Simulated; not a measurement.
# ZnNiCu2, a composed functional: a self-consistent calculation at fixed positions

Program: an electronic-structure code (development build), plane waves with its own PAW datasets. The cell is strained, with displaced atoms. It was generated, and needn't be a real material.

## Input

Lengths are in Å, energies in eV and positions fractional. Keys for the starting density, mixing and convergence are left out.

```yaml
crystal:
  lattice:
    - [3.664771, -0.029549, -0.00192]
    - [-0.029549, 3.689364, -0.002771]
    - [-0.00192, -0.002771, 3.671176]
  atoms:
    - { symbol: Zn, position: [0.426613, 0.574736, 0.931648] }
    - { symbol: Ni, position: [0.947631, 0.019649, 0.070224], spin: 2.0 }
    - { symbol: Cu, position: [0.025504, 0.528176, 0.594856], spin: 1.0 }
    - { symbol: Cu, position: [0.505206, 0.061995, 0.452014], spin: 1.0 }
kpoints:
  mp_grid: { grid: [5, 5, 5], shift: [0, 0, 0] }
magnetization:
  spin_polarized: true
scf:
  occupations: { method: fermi_dirac, width: 0.0594 }
hamiltonian:
  pseudopotentials: { kind: paw }
  xc:
    exchange: pbe
    correlation: pbe
    exx: { coeff: 0.339, omega: 0.145 }
basis:
  ecutwfc: 420
```

## Result

- Free energy: -22402.4411 eV per cell, -5600.6103 eV per atom (its zero depends on the PAW datasets)
- Energy extrapolated to zero smearing: -22402.4395 eV per cell
- Valence electrons: 68
- k-points at the start of the run: 63
- Spin: collinear
- Total spin moment of the cell: about 1.0 μB

Electrons near each atom are the smooth valence density's integral over a sphere (radii in Å: Zn 1.40, Ni 1.38, Cu 1.40). The spheres may overlap, only waves up to 11 Å⁻¹ are summed, and the values aren't ionic charges. The spin moments are the program's own, from other spheres that don't overlap.

| Atom | Electrons | Spin moment, μB |
|---|---|---|
| Zn 1 | 12.06 | 0.00 |
| Ni 2 | 17.74 | 0.98 |
| Cu 3 | 19.18 | 0.00 |
| Cu 4 | 18.95 | 0.01 |

Long-wave Fourier components of the smooth valence density, as the integral over the cell of the density times exp(-iG·r), in electrons:

| h k l | d, Å | Re | Im |
|---|---|---|---|
| 0 1 0 | 3.689 | 5.43 | -0.81 |
| 0 0 1 | 3.671 | -6.32 | 1.76 |
| 1 0 0 | 3.664 | 5.44 | -1.40 |
| 1 -1 0 | 2.621 | -10.5 | 6.81 |
| 0 1 -1 | 2.604 | 9.13 | 24.3 |
| 0 1 1 | 2.600 | -0.92 | -14.8 |
| 1 0 -1 | 2.595 | 1.79 | -1.68 |
| 1 0 1 | 2.592 | 11.0 | 5.53 |
| 1 1 0 | 2.579 | -5.20 | 12.6 |
| 1 -1 1 | 2.133 | 31.9 | 7.45 |
| 1 -1 -1 | 2.133 | 34.6 | 19.4 |
| 1 1 -1 | 2.112 | 35.2 | -1.07 |
| 1 1 1 | 2.109 | 35.6 | -10.8 |
| 0 2 0 | 1.845 | 30.6 | -18.4 |

This state isn't known to be the ground state.
